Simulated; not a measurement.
# Rh3NdB, a composed functional: a self-consistent calculation at fixed positions

Program: an electronic-structure code (development build), plane waves with its own PAW datasets. The cell is a known structure type with other elements put in, at an estimated volume. It was generated, and needn't be a real material.

## Input

Lengths are in Å, energies in eV and positions fractional. Keys for the starting density, mixing and convergence are left out.

```yaml
crystal:
  lattice:
    - [4.1821, 0.0, 0.0]
    - [0.0, 4.1821, 0.0]
    - [0.0, 0.0, 4.1821]
  atoms:
    - { symbol: Rh, position: [0.0, 0.5, 0.5], spin: 1.0 }
    - { symbol: Rh, position: [0.5, 0.0, 0.5], spin: 1.0 }
    - { symbol: Rh, position: [0.5, 0.5, 0.0], spin: 1.0 }
    - { symbol: Nd, position: [0.0, 0.0, 0.0], spin: 3.0 }
    - { symbol: B, position: [0.5, 0.5, 0.5] }
kpoints:
  mp_grid: { grid: [4, 4, 4], shift: [0, 0, 0] }
magnetization:
  spin_polarized: true
scf:
  occupations: { method: fermi_dirac }
hamiltonian:
  pseudopotentials: { kind: paw }
  xc:
    exchange: pbe
    correlation: pbe
    exx: { coeff: 0.269, omega: 0.123 }
basis:
  ecutwfc: 420
```

## Result

- Free energy: -26709.3598 eV per cell, -5341.8720 eV per atom (its zero depends on the PAW datasets)
- Energy extrapolated to zero smearing: -26709.3467 eV per cell
- Valence electrons: 68
- k-points at the start of the run: 10
- Spin: collinear
- Total spin moment of the cell: about 2.2 μB

Electrons near each atom are the smooth valence density's integral over a sphere (radii in Å: Rh 1.40, Nd 1.40, B 1.15). The spheres may overlap, only waves up to 11 Å⁻¹ are summed, and the values aren't ionic charges. The spin moments are the program's own, from other spheres that don't overlap.

| Atom | Electrons | Spin moment, μB |
|---|---|---|
| Rh 1 | 16.56 | -0.36 |
| Rh 2 | 16.56 | -0.36 |
| Rh 3 | 16.56 | -0.36 |
| Nd 4 | 11.60 | 3.05 |
| B 5 | 3.40 | 0.06 |

Long-wave Fourier components of the smooth valence density, as its integral over the cell times exp(-iG·r), in electrons:

| h k l | d, Å | Re | Im |
|---|---|---|---|
| 0 0 1 | 4.182 | -6.15 | 0.00 |
| 0 1 0 | 4.182 | -6.15 | 0.00 |
| 1 0 0 | 4.182 | -6.15 | 0.00 |
| 0 1 1 | 2.957 | -2.97 | 0.00 |
| 0 1 -1 | 2.957 | -2.97 | 0.00 |
| 1 0 1 | 2.957 | -2.97 | 0.00 |
| 1 0 -1 | 2.957 | -2.97 | 0.00 |
| 1 1 0 | 2.957 | -2.97 | 0.00 |
| 1 -1 0 | 2.957 | -2.97 | 0.00 |
| 1 1 1 | 2.414 | 29.6 | 0.00 |
| 1 1 -1 | 2.414 | 29.6 | 0.00 |
| 1 -1 1 | 2.414 | 29.6 | 0.00 |
| 1 -1 -1 | 2.414 | 29.6 | 0.00 |
| 0 0 2 | 2.091 | 25.4 | 0.00 |

This state isn't known to be the ground state. An open f shell has many self-consistent states, and a run often ends in a higher one.
